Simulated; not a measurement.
# Sr2SbMnO6, a composed functional: a self-consistent calculation at fixed positions

Program: an electronic-structure code (development build), plane waves with its own PAW datasets. The cell is strained, with displaced atoms. It was generated, and needn't be a real material.

## Input

Lengths are in Å, energies in eV and positions fractional. Keys for the starting density, mixing and convergence are left out.

```yaml
crystal:
  lattice:
    - [0.026742, 5.372372, -0.038504]
    - [5.426073, 0.026742, -0.084494]
    - [2.787867, 2.727563, -3.965593]
  atoms:
    - { symbol: Sr, position: [0.273963, 0.804174, 0.454409] }
    - { symbol: Sr, position: [0.767963, 0.27907, 0.475139] }
    - { symbol: Sb, position: [0.009701, 0.992786, 0.994174] }
    - { symbol: Mn, position: [0.414365, 0.445769, 0.067602] }
    - { symbol: O, position: [0.77446, 0.765487, 0.438574] }
    - { symbol: O, position: [0.226549, 0.187241, 0.559514] }
    - { symbol: O, position: [0.24603, 0.294832, 0.943264] }
    - { symbol: O, position: [0.218568, 0.783777, 0.99335] }
    - { symbol: O, position: [0.749542, 0.751186, 0.957738] }
    - { symbol: O, position: [0.764766, 0.225466, 0.966581] }
kpoints:
  mp_grid: { grid: [4, 4, 5], shift: [0.5, 0.0, 0.0] }
magnetization:
  spin_polarized: false
scf:
  occupations: { method: fermi_dirac, width: 0.1086 }
  lower_state_search: "off"
hamiltonian:
  pseudopotentials: { kind: paw }
  xc:
    exchange: { pbe: { weight: 1.0, kappa: 0.831, mu: 0.1176 } }
    correlation: lda
basis:
  ecutwfc: 420
```

## Result

- Free energy: -20787.2494 eV per cell, -2078.7249 eV per atom (its zero depends on the PAW datasets)
- Energy extrapolated to zero smearing: -20787.0828 eV per cell
- Valence electrons: 86
- k-points at the start of the run: 40
- Spin: not polarised

Electrons near each atom are the smooth valence density's integral over a sphere (radii in Å: Sr 1.40, Sb 1.40, Mn 1.40, O 0.95). The spheres may overlap, only waves up to 11 Å⁻¹ are summed, and the values aren't ionic charges.

| Atom | Electrons |
|---|---|
| Sr 1 | 8.17 |
| Sr 2 | 8.13 |
| Sb 3 | 16.69 |
| Mn 4 | 15.13 |
| O 5 | 5.92 |
| O 6 | 6.01 |
| O 7 | 5.89 |
| O 8 | 6.13 |
| O 9 | 5.71 |
| O 10 | 5.85 |

Long-wave Fourier components of the smooth valence density, as the integral over the cell of the density times exp(-iG·r), in electrons:

| h k l | d, Å | Re | Im |
|---|---|---|---|
| 0 1 1 | 4.521 | 1.98 | 2.28 |
| 1 0 1 | 4.454 | 1.94 | -1.34 |
| 1 0 0 | 4.396 | 3.60 | -6.68 |
| 0 1 0 | 4.390 | 3.64 | -3.22 |
| 0 0 1 | 3.902 | 19.7 | -2.77 |
| 1 1 1 | 3.835 | 19.2 | 8.64 |
| 1 -1 0 | 3.799 | 20.2 | -1.10 |
| 1 1 2 | 2.780 | 19.1 | -1.92 |
| 1 -1 -1 | 2.738 | 16.5 | 4.20 |
| 0 2 1 | 2.712 | 17.3 | 2.92 |
| 1 -1 1 | 2.706 | 16.9 | 3.15 |
| 1 1 0 | 2.692 | 14.0 | 4.39 |
| 2 0 1 | 2.686 | 16.1 | 0.10 |
| 0 1 2 | 2.375 | -2.36 | 4.93 |

This state isn't known to be the ground state. Spin polarisation was switched off, and a magnetic state may lie much lower.
